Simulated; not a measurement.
# YbRb, r2SCAN: a self-consistent calculation at fixed positions

Program: an electronic-structure code (development build), plane waves with its own PAW datasets. The cell is a known structure type with other elements put in, at an estimated volume. It was generated, and needn't be a real material.

## Input

Lengths are in Å, energies in eV and positions fractional. Keys for the starting density, mixing and convergence are left out.

```yaml
crystal:
  lattice:
    - [0.0, 3.05734, 3.05734]
    - [3.05734, 0.0, 3.05734]
    - [3.05734, 3.05734, 0.0]
  atoms:
    - { symbol: Yb, position: [0.0, 0.0, 0.0] }
    - { symbol: Rb, position: [0.5, 0.5, 0.5] }
kpoints:
  mp_grid: { grid: [5, 5, 5], shift: [0.0, 0.0, 0.0] }
magnetization:
  spin_polarized: false
scf:
  occupations: { method: fermi_dirac }
  lower_state_search: standard
hamiltonian:
  pseudopotentials: { kind: paw }
  xc: r2scan
basis:
  ecutwfc: 500
```

## Result

- Free energy: -17080.6284 eV per cell, -8540.3142 eV per atom (its zero depends on the PAW datasets)
- Energy extrapolated to zero smearing: -17080.5816 eV per cell
- Valence electrons: 33
- k-points at the start of the run: 10
- Spin: not polarised

Electrons near each atom are the smooth valence density's integral over a sphere (radii in Å: Yb 1.40, Rb 1.40). The spheres may overlap, only waves up to 11 Å⁻¹ are summed, and the values aren't ionic charges.

| Atom | Electrons |
|---|---|
| Yb 1 | 22.13 |
| Rb 2 | 7.68 |

Long-wave Fourier components of the smooth valence density, as its integral over the cell times exp(-iG·r), in electrons:

| h k l | d, Å | Re | Im |
|---|---|---|---|
| 0 0 1 | 3.530 | 13.0 | 0.00 |
| 0 1 0 | 3.530 | 13.0 | 0.00 |
| 1 0 0 | 3.530 | 13.0 | 0.00 |
| 1 1 1 | 3.530 | 13.0 | 0.00 |
| 0 1 1 | 3.057 | 20.6 | 0.00 |
| 1 0 1 | 3.057 | 20.6 | 0.00 |
| 1 1 0 | 3.057 | 20.6 | 0.00 |
| 0 1 -1 | 2.162 | 15.3 | 0.00 |
| 1 0 -1 | 2.162 | 15.3 | 0.00 |
| 1 1 2 | 2.162 | 15.3 | 0.00 |
| 1 -1 0 | 2.162 | 15.3 | 0.00 |
| 1 2 1 | 2.162 | 15.3 | 0.00 |
| 2 1 1 | 2.162 | 15.3 | 0.00 |
| 0 1 2 | 1.844 | 9.52 | 0.00 |

This state isn't known to be the ground state.
